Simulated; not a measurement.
# Ni2CuSn, r2SCAN: a self-consistent calculation at fixed positions

Program: an electronic-structure code (development build), plane waves with its own PAW datasets. The cell is a known structure type with other elements put in, then strained and with its atoms displaced. It was generated, and needn't be a real material.

## Input

Lengths are in Å, energies in eV and positions fractional. Keys for the starting density, mixing and convergence are left out.

```yaml
crystal:
  lattice:
    - [-0.016855, 3.024335, 3.104448]
    - [3.063024, 0.017297, 3.070297]
    - [3.057113, 2.984272, 0.023208]
  atoms:
    - { symbol: Ni, position: [0.221949, 0.24584, 0.271103] }
    - { symbol: Ni, position: [0.746012, 0.792947, 0.74816] }
    - { symbol: Cu, position: [0.501822, 0.540265, 0.476202] }
    - { symbol: Sn, position: [0.972144, 0.059742, 0.935849] }
kpoints:
  mp_grid: { grid: [5, 5, 5], shift: [0.5, 0.5, 0.5] }
magnetization:
  spin_polarized: false
scf:
  occupations: { method: fermi_dirac }
  lower_state_search: "off"
hamiltonian:
  pseudopotentials: { kind: paw }
  xc: r2scan
basis:
  ecutwfc: 500
```

## Result

- Free energy: -24360.2198 eV per cell, -6090.0549 eV per atom (its zero depends on the PAW datasets)
- Energy extrapolated to zero smearing: -24360.1855 eV per cell
- Valence electrons: 69
- k-points at the start of the run: 63
- Spin: not polarised

Electrons near each atom are the smooth valence density's integral over a sphere (radii in Å: Ni 1.38, Cu 1.40, Sn 1.40). The spheres may overlap, only waves up to 11 Å⁻¹ are summed, and the values aren't ionic charges.

| Atom | Electrons |
|---|---|
| Ni 1 | 17.74 |
| Ni 2 | 17.70 |
| Cu 3 | 18.60 |
| Sn 4 | 12.48 |

Long-wave Fourier components of the smooth valence density, as the integral over the cell of the density times exp(-iG·r), in electrons:

| h k l | d, Å | Re | Im |
|---|---|---|---|
| 1 0 0 | 3.553 | -4.24 | 2.02 |
| 1 1 1 | 3.526 | -10.9 | 4.02 |
| 0 1 0 | 3.499 | -2.19 | -0.01 |
| 0 0 1 | 3.490 | -9.03 | 1.42 |
| 1 1 0 | 3.075 | -4.56 | -4.98 |
| 0 1 1 | 3.068 | -4.12 | 3.74 |
| 1 0 1 | 2.995 | -6.03 | 5.42 |
| 1 0 -1 | 2.176 | 39.5 | 0.32 |
| 1 2 1 | 2.168 | 37.9 | -9.67 |
| 2 1 1 | 2.166 | 39.2 | 1.00 |
| 1 -1 0 | 2.151 | 38.2 | 10.8 |
| 1 1 2 | 2.135 | 38.4 | 0.47 |
| 0 1 -1 | 2.126 | 36.4 | -9.92 |
| 2 1 0 | 1.862 | -11.5 | 2.34 |

This state isn't known to be the ground state. Spin polarisation was switched off, and a magnetic state may lie much lower.
